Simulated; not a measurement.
# Cu2TmGe2, PBE: a self-consistent calculation at fixed positions

Program: an electronic-structure code (development build), plane waves with its own PAW datasets. The cell is a slab in vacuum. It was generated, and needn't be a real material.

## Input

Lengths are in Å, energies in eV and positions fractional. Keys for the starting density, mixing and convergence are left out.

```yaml
crystal:
  lattice:
    - [3.927981, 0.0, 0.0]
    - [0.105191, -4.009824, 0.0]
    - [0.0, 0.0, 14.846423]
  atoms:
    - { symbol: Cu, position: [0.733319, 0.712705, 0.200849] }
    - { symbol: Cu, position: [0.643321, 0.602291, 0.036205] }
    - { symbol: Tm, position: [0.277509, 0.193115, 0.115634] }
    - { symbol: Ge, position: [0.619645, 0.218388, 0.301363] }
    - { symbol: Ge, position: [0.221685, 0.701258, 0.310275] }
kpoints:
  mp_grid: { grid: [5, 5, 1], shift: [0.0, 0.0, 0.0] }
magnetization:
  spin_polarized: false
scf:
  occupations: { method: fermi_dirac }
  lower_state_search: "off"
hamiltonian:
  pseudopotentials: { kind: paw }
  xc: pbe
basis:
  ecutwfc: 420
```

## Result

- Free energy: -34750.0051 eV per cell, -6950.0010 eV per atom (its zero depends on the PAW datasets)
- Energy extrapolated to zero smearing: -34749.7788 eV per cell
- Valence electrons: 89
- k-points at the start of the run: 13
- Spin: not polarised

Electrons near each atom are the smooth valence density's integral over a sphere (radii in Å: Cu 1.40, Tm 1.40, Ge 1.40). The spheres may overlap, only waves up to 11 Å⁻¹ are summed, and the values aren't ionic charges.

| Atom | Electrons |
|---|---|
| Cu 1 | 18.72 |
| Cu 2 | 18.34 |
| Tm 3 | 20.90 |
| Ge 4 | 12.93 |
| Ge 5 | 12.87 |

Long-wave Fourier components of the smooth valence density, as the integral over the cell of the density times exp(-iG·r), in electrons:

| h k l | d, Å | Re | Im |
|---|---|---|---|
| 0 0 1 | 14.846 | 31.3 | -62.8 |
| 0 0 2 | 7.423 | -15.9 | -22.8 |
| 0 0 3 | 4.949 | 8.95 | -4.74 |
| 0 1 0 | 4.010 | -11.6 | 8.22 |
| 1 0 0 | 3.927 | -20.9 | 7.65 |
| 0 1 1 | 3.871 | -3.05 | 4.52 |
| 0 1 -1 | 3.871 | -13.9 | -2.15 |
| 1 0 1 | 3.796 | -7.22 | 17.2 |
| 1 0 -1 | 3.796 | -14.1 | -6.06 |
| 0 0 4 | 3.712 | 1.31 | -22.7 |
| 0 1 2 | 3.528 | -10.7 | -4.12 |
| 0 1 -2 | 3.528 | -3.20 | -5.61 |
| 1 0 2 | 3.471 | -2.53 | 3.00 |
| 1 0 -2 | 3.471 | -3.32 | -6.67 |

This state isn't known to be the ground state. Spin polarisation was switched off, and a magnetic state may lie much lower.
